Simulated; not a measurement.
# F2Sr2Ag2, PBE with spin-orbit coupling: a self-consistent calculation at fixed positions

Program: an electronic-structure code (development build), plane waves with its own PAW datasets. The cell is a known structure type with other elements put in, then strained and with its atoms displaced. It was generated, and needn't be a real material.

## Input

Lengths are in Å, energies in eV and positions fractional. Keys for the starting density, mixing and convergence are left out.

```yaml
crystal:
  lattice:
    - [4.454939, -0.044681, -0.02419]
    - [-2.266165, 3.761047, 0.016949]
    - [-0.045154, 0.010462, 8.162788]
  atoms:
    - { symbol: F, position: [0.322998, 0.645978, 0.267353] }
    - { symbol: F, position: [0.687128, 0.274906, 0.732461] }
    - { symbol: Sr, position: [0.973449, 0.952599, 0.050062] }
    - { symbol: Sr, position: [0.024532, 0.029543, 0.471284] }
    - { symbol: Ag, position: [0.277418, 0.629829, 0.745623] }
    - { symbol: Ag, position: [0.730107, 0.415799, 0.25188] }
kpoints:
  mp_grid: { grid: [5, 5, 3], shift: [0.5, 0.0, 0.5] }
magnetization:
  noncollinear: true
  spin_orbit: true
scf:
  occupations: { method: cold, width: 0.1265 }
hamiltonian:
  pseudopotentials: { kind: paw_fr }
  xc: pbe
basis:
  ecutwfc: 420
```

## Result

- Free energy: -23892.1565 eV per cell, -3982.0261 eV per atom (its zero depends on the PAW datasets)
- Energy extrapolated to zero smearing: -23892.1562 eV per cell
- Valence electrons: 72
- k-points at the start of the run: 38
- Spin: spinor wavefunctions, with every site's spin moment under 0.01 μB

Electrons near each atom are the smooth valence density's integral over a sphere (radii in Å: F 0.96, Sr 1.40, Ag 1.40). The spheres may overlap, only waves up to 11 Å⁻¹ are summed, and the values aren't ionic charges.

| Atom | Electrons |
|---|---|
| F 1 | 6.66 |
| F 2 | 6.61 |
| Sr 3 | 8.07 |
| Sr 4 | 8.01 |
| Ag 5 | 17.98 |
| Ag 6 | 18.24 |

Long-wave Fourier components of the smooth valence density, as its integral over the cell times exp(-iG·r), in electrons:

| h k l | d, Å | Re | Im |
|---|---|---|---|
| 0 0 1 | 8.162 | -2.46 | -4.20 |
| 0 0 2 | 4.081 | -31.6 | -1.95 |
| 1 -1 0 | 3.861 | -10.7 | -0.13 |
| 1 0 0 | 3.793 | 2.04 | 0.40 |
| 0 1 0 | 3.738 | -15.9 | 2.58 |
| 1 -1 -1 | 3.505 | 16.9 | 6.67 |
| 1 -1 1 | 3.476 | -15.0 | -9.10 |
| 1 0 -1 | 3.450 | -16.5 | 4.75 |
| 1 0 1 | 3.429 | 17.3 | -1.05 |
| 0 1 1 | 3.402 | -5.73 | 4.90 |
| 0 1 -1 | 3.396 | 6.88 | -0.20 |
| 1 -1 -2 | 2.820 | 27.3 | -0.58 |
| 1 -1 2 | 2.790 | 24.6 | -1.00 |
| 1 0 -2 | 2.789 | 13.3 | 0.71 |

This state isn't known to be the ground state.
